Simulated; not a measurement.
# Hg3Sr3O6, r2SCAN: a self-consistent calculation at fixed positions

Program: an electronic-structure code (development build), plane waves with its own PAW datasets. The cell is strained, with displaced atoms. It was generated, and needn't be a real material.

## Input

Lengths are in Å, energies in eV and positions fractional. Keys for the starting density, mixing and convergence are left out.

```yaml
crystal:
  lattice:
    - [3.833828, 0.003137, -0.023357]
    - [-1.914197, 3.366161, 0.010812]
    - [-0.115716, -0.004958, 19.195882]
  atoms:
    - { symbol: Hg, position: [0.396769, 0.993823, 0.681311] }
    - { symbol: Hg, position: [0.007738, 0.448794, 0.319313] }
    - { symbol: Hg, position: [0.522353, 0.611827, 0.002744] }
    - { symbol: Sr, position: [0.362434, 0.007911, 0.161491] }
    - { symbol: Sr, position: [0.070411, 0.388804, 0.843058] }
    - { symbol: Sr, position: [0.65446, 0.667357, 0.506652] }
    - { symbol: O, position: [0.679435, 0.621626, 0.095295] }
    - { symbol: O, position: [0.39718, 0.036889, 0.773752] }
    - { symbol: O, position: [0.032744, 0.399823, 0.437007] }
    - { symbol: O, position: [0.634588, 0.687295, 0.894936] }
    - { symbol: O, position: [0.978925, 0.411572, 0.231508] }
    - { symbol: O, position: [0.385131, 0.966016, 0.579821] }
kpoints:
  mp_grid: { grid: [5, 5, 1], shift: [0.5, 0.5, 0.0] }
magnetization:
  spin_polarized: false
scf:
  occupations: { method: fermi_dirac }
  lower_state_search: "off"
hamiltonian:
  pseudopotentials: { kind: paw }
  xc: r2scan
basis:
  ecutwfc: 500
```

## Result

- Free energy: -55562.5171 eV per cell, -4630.2098 eV per atom (its zero depends on the PAW datasets)
- Energy extrapolated to zero smearing: -55562.5060 eV per cell
- Valence electrons: 126
- k-points at the start of the run: 13
- Spin: not polarised

Electrons near each atom are the smooth valence density's integral over a sphere (radii in Å: Hg 1.40, Sr 1.40, O 0.95). The spheres may overlap, only waves up to 11 Å⁻¹ are summed, and the values aren't ionic charges.

| Atom | Electrons |
|---|---|
| Hg 1 | 19.21 |
| Hg 2 | 19.23 |
| Hg 3 | 18.88 |
| Sr 4 | 8.08 |
| Sr 5 | 8.21 |
| Sr 6 | 8.06 |
| O 7 | 5.74 |
| O 8 | 5.81 |
| O 9 | 5.54 |
| O 10 | 5.65 |
| O 11 | 5.95 |
| O 12 | 5.67 |

Long-wave Fourier components of the smooth valence density, as the integral over the cell of the density times exp(-iG·r), in electrons:

| h k l | d, Å | Re | Im |
|---|---|---|---|
| 0 0 1 | 19.195 | 4.33 | 0.86 |
| 0 0 2 | 9.597 | -4.50 | -1.20 |
| 0 0 3 | 6.398 | 17.2 | 0.80 |
| 0 0 4 | 4.799 | 6.76 | -2.90 |
| 0 0 5 | 3.839 | -9.55 | -3.85 |
| 0 1 0 | 3.368 | -15.1 | 8.29 |
| 1 0 0 | 3.334 | -15.5 | -7.28 |
| 1 -1 0 | 3.329 | -18.3 | 4.72 |
| 0 1 -1 | 3.317 | -6.43 | -18.2 |
| 0 1 1 | 3.317 | -17.7 | 40.6 |
| 1 0 -1 | 3.291 | -26.0 | 35.4 |
| 1 -1 -1 | 3.286 | 15.9 | 3.57 |
| 1 0 1 | 3.279 | -6.07 | -20.0 |
| 1 -1 1 | 3.275 | 36.2 | 9.57 |

This state isn't known to be the ground state.
